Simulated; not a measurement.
# NaI, HSE06: a self-consistent calculation at fixed positions

Program: an electronic-structure code (development build), plane waves with its own PAW datasets. The cell is a known structure type with other elements put in, at an estimated volume. It was generated, and needn't be a real material.

## Input

Lengths are in Å, energies in eV and positions fractional. Keys for the starting density, mixing and convergence are left out.

```yaml
crystal:
  lattice:
    - [0.0, 3.322168, 3.322168]
    - [3.322168, 0.0, 3.322168]
    - [3.322168, 3.322168, 0.0]
  atoms:
    - { symbol: Na, position: [0.0, 0.0, 0.0] }
    - { symbol: I, position: [0.5, 0.5, 0.5] }
kpoints:
  mp_grid: { grid: [3, 3, 3], shift: [0, 0, 0] }
magnetization:
  spin_polarized: false
scf:
  occupations: { method: fermi_dirac }
hamiltonian:
  pseudopotentials: { kind: paw }
  xc: hse06
basis:
  ecutwfc: 420
```

## Result

The hybrid ran on the mesh above. Its free energy and density were then corrected to a 5×5×5 mesh, by adding the change that a PBE run showed between the two meshes.

- Free energy: -9006.8725 eV per cell, -4503.4362 eV per atom (its zero depends on the PAW datasets)
- Valence electrons: 26
- k-points at the start of the run: 4
- Spin: not polarised

Electrons near each atom are the smooth valence density's integral over a sphere (radii in Å: Na 1.40, I 1.40). The spheres may overlap, only waves up to 11 Å⁻¹ are summed, and the values aren't ionic charges.

| Atom | Electrons |
|---|---|
| Na 1 | 8.16 |
| I 2 | 15.15 |

Long-wave Fourier components of the smooth valence density, as its integral over the cell times exp(-iG·r), in electrons:

| h k l | d, Å | Re | Im |
|---|---|---|---|
| 0 0 1 | 3.836 | -4.98 | 0.00 |
| 0 1 0 | 3.836 | -4.98 | 0.00 |
| 1 0 0 | 3.836 | -4.98 | 0.00 |
| 1 1 1 | 3.836 | -4.98 | 0.00 |
| 0 1 1 | 3.322 | 17.9 | 0.00 |
| 1 0 1 | 3.322 | 17.9 | 0.00 |
| 1 1 0 | 3.322 | 17.9 | 0.00 |
| 0 1 -1 | 2.349 | 13.8 | 0.00 |
| 1 0 -1 | 2.349 | 13.8 | 0.00 |
| 1 1 2 | 2.349 | 13.8 | 0.00 |
| 1 2 1 | 2.349 | 13.8 | 0.00 |
| 1 -1 0 | 2.349 | 13.8 | 0.00 |
| 2 1 1 | 2.349 | 13.8 | 0.00 |
| 0 1 2 | 2.003 | -1.08 | 0.00 |

This state isn't known to be the ground state.
